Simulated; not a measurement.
# Ru3Cl2, PBEsol with spin-orbit coupling: a self-consistent calculation at fixed positions

Program: an electronic-structure code (development build), plane waves with its own PAW datasets. The cell is a known structure type with other elements put in, at an estimated volume. It was generated, and needn't be a real material.

## Input

Lengths are in Å, energies in eV and positions fractional. Keys for the starting density, mixing and convergence are left out.

```yaml
crystal:
  lattice:
    - [3.16916018, 1.82971277, 2.54030052]
    - [-3.16916018, 1.82971277, 2.54030052]
    - [0.0, -3.65942553, 2.54030052]
  atoms:
    - { symbol: Ru, position: [0.25, 0.75, 0.0], spin: 2, spin_axis: [0.71142, 0.41074, 0.57025] }
    - { symbol: Ru, position: [0.0, 0.25, 0.75], spin: 2, spin_axis: [0.71142, 0.41074, 0.57025] }
    - { symbol: Ru, position: [0.75, 0.0, 0.25], spin: 2, spin_axis: [0.71142, 0.41074, 0.57025] }
    - { symbol: Cl, position: [0.26, 0.26, 0.26] }
    - { symbol: Cl, position: [0.74, 0.74, 0.74] }
kpoints:
  mp_grid: { grid: [4, 4, 4], shift: [0.5, 0.5, 0.5] }
magnetization:
  noncollinear: true
  spin_orbit: true
scf:
  occupations: { method: fermi_dirac, width: 0.0341 }
hamiltonian:
  pseudopotentials: { kind: paw_fr }
  xc: pbesol
basis:
  ecutwfc: 420
```

## Result

- Free energy: -19570.9537 eV per cell, -3914.1907 eV per atom (its zero depends on the PAW datasets)
- Energy extrapolated to zero smearing: -19570.9369 eV per cell
- Valence electrons: 62
- k-points at the start of the run: 64
- Spin: spinor wavefunctions
- Total spin moment of the cell: about (0.3, 0.2, 0.1) μB

Electrons near each atom are the smooth valence density's integral over a sphere (radii in Å: Ru 1.40, Cl 1.28). The spheres may overlap, only waves up to 11 Å⁻¹ are summed, and the values aren't ionic charges. The spin moments are the program's own, under a smooth weight round each atom that overlaps its neighbours', so an atom can show some of a neighbour's spin and they needn't add up to the total.

| Atom | Electrons | Spin moment (x, y, z), μB |
|---|---|---|
| Ru 1 | 15.09 | 0.08, 0.05, 0.01 |
| Ru 2 | 15.09 | 0.08, 0.05, 0.02 |
| Ru 3 | 15.09 | 0.08, 0.05, 0.01 |
| Cl 4 | 6.36 | 0.01, 0.01, 0.00 |
| Cl 5 | 6.36 | 0.01, 0.01, 0.00 |

Long-wave Fourier components of the smooth valence density, as its integral over the cell times exp(-iG·r), in electrons:

| h k l | d, Å | Re | Im |
|---|---|---|---|
| 0 1 0 | 4.454 | 11.9 | 0.00 |
| 1 0 0 | 4.454 | 11.9 | 0.00 |
| 0 0 1 | 4.454 | 11.9 | 0.00 |
| 1 -1 0 | 3.169 | -2.89 | 20.1 |
| 0 1 -1 | 3.169 | -2.89 | 20.1 |
| 1 0 -1 | 3.169 | -2.89 | -20.1 |
| 0 1 1 | 3.130 | 2.99 | 0.00 |
| 1 0 1 | 3.130 | 2.99 | 0.00 |
| 1 1 0 | 3.130 | 2.99 | 0.00 |
| 1 -1 1 | 2.582 | -8.59 | 0.00 |
| 1 -1 -1 | 2.582 | -8.59 | 0.00 |
| 1 1 -1 | 2.582 | -8.59 | 0.00 |
| 1 1 1 | 2.540 | 25.3 | 0.00 |
| 0 2 0 | 2.227 | -10.7 | 0.00 |

This state isn't known to be the ground state.
